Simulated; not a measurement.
# H4Ti2Fe2HfN, r2SCAN: a self-consistent calculation at fixed positions

Program: an electronic-structure code (development build), plane waves with its own PAW datasets. The cell is a stack of two films. It was generated, and needn't be a real material.

## Input

Lengths are in Å, energies in eV and positions fractional. Keys for the starting density, mixing and convergence are left out.

```yaml
crystal:
  lattice:
    - [3.99359, -0.069931, -0.03028]
    - [0.053348, -3.103059, 0.027716]
    - [-0.058816, -0.07057, 7.725834]
  atoms:
    - { symbol: H, position: [0.965779, 0.669312, 0.394561] }
    - { symbol: Ti, position: [0.195652, 0.145595, 0.591104] }
    - { symbol: Ti, position: [0.716087, 0.1128, 0.259289] }
    - { symbol: H, position: [0.396034, 0.677419, 0.428147] }
    - { symbol: H, position: [0.989375, 0.228024, 0.093243] }
    - { symbol: H, position: [0.557276, 0.616745, 0.09057] }
    - { symbol: Fe, position: [0.185468, 0.647619, 0.260012] }
    - { symbol: Fe, position: [0.695488, 0.580601, 0.604535] }
    - { symbol: Hf, position: [0.542448, 0.695253, 0.901036] }
    - { symbol: "N", position: [0.009661, 0.189184, 0.847255] }
kpoints:
  mp_grid: { grid: [5, 6, 3], shift: [0.0, 0.5, 0.5] }
magnetization:
  spin_polarized: false
scf:
  occupations: { method: gaussian, width: 0.0416 }
  lower_state_search: "off"
hamiltonian:
  pseudopotentials: { kind: paw }
  xc: r2scan
basis:
  ecutwfc: 500
```

## Result

- Free energy: -30158.9065 eV per cell, -3015.8906 eV per atom (its zero depends on the PAW datasets)
- Energy extrapolated to zero smearing: -30158.9031 eV per cell
- Valence electrons: 91
- k-points at the start of the run: 45
- Spin: not polarised

Electrons near each atom are the smooth valence density's integral over a sphere (radii in Å: H 0.66, Ti 1.40, Fe 1.40, Hf 1.40, N 1.02). The spheres may overlap, only waves up to 11 Å⁻¹ are summed, and the values aren't ionic charges.

| Atom | Electrons |
|---|---|
| H 1 | 0.86 |
| Ti 2 | 11.13 |
| Ti 3 | 11.19 |
| H 4 | 0.76 |
| H 5 | 0.64 |
| H 6 | 0.91 |
| Fe 7 | 16.47 |
| Fe 8 | 16.04 |
| Hf 9 | 24.24 |
| N 10 | 4.69 |

Long-wave Fourier components of the smooth valence density, as its integral over the cell times exp(-iG·r), in electrons:

| h k l | d, Å | Re | Im |
|---|---|---|---|
| 0 0 1 | 7.724 | -0.43 | 5.08 |
| 1 0 0 | 3.991 | -13.5 | 5.77 |
| 0 0 2 | 3.862 | -8.31 | 4.72 |
| 1 0 -1 | 3.569 | -2.89 | 14.3 |
| 1 0 1 | 3.523 | -21.1 | -10.3 |
| 0 1 0 | 3.101 | -12.8 | 18.7 |
| 0 1 1 | 2.897 | -1.71 | 6.02 |
| 0 1 -1 | 2.860 | 2.70 | 14.1 |
| 1 0 -2 | 2.797 | -10.5 | 14.7 |
| 1 0 2 | 2.754 | -8.04 | -5.09 |
| 0 0 3 | 2.575 | 0.71 | 45.7 |
| 1 1 0 | 2.491 | 5.64 | -19.7 |
| 0 1 2 | 2.440 | -13.8 | 1.86 |
| 1 -1 0 | 2.409 | 8.70 | 12.9 |

This state isn't known to be the ground state.
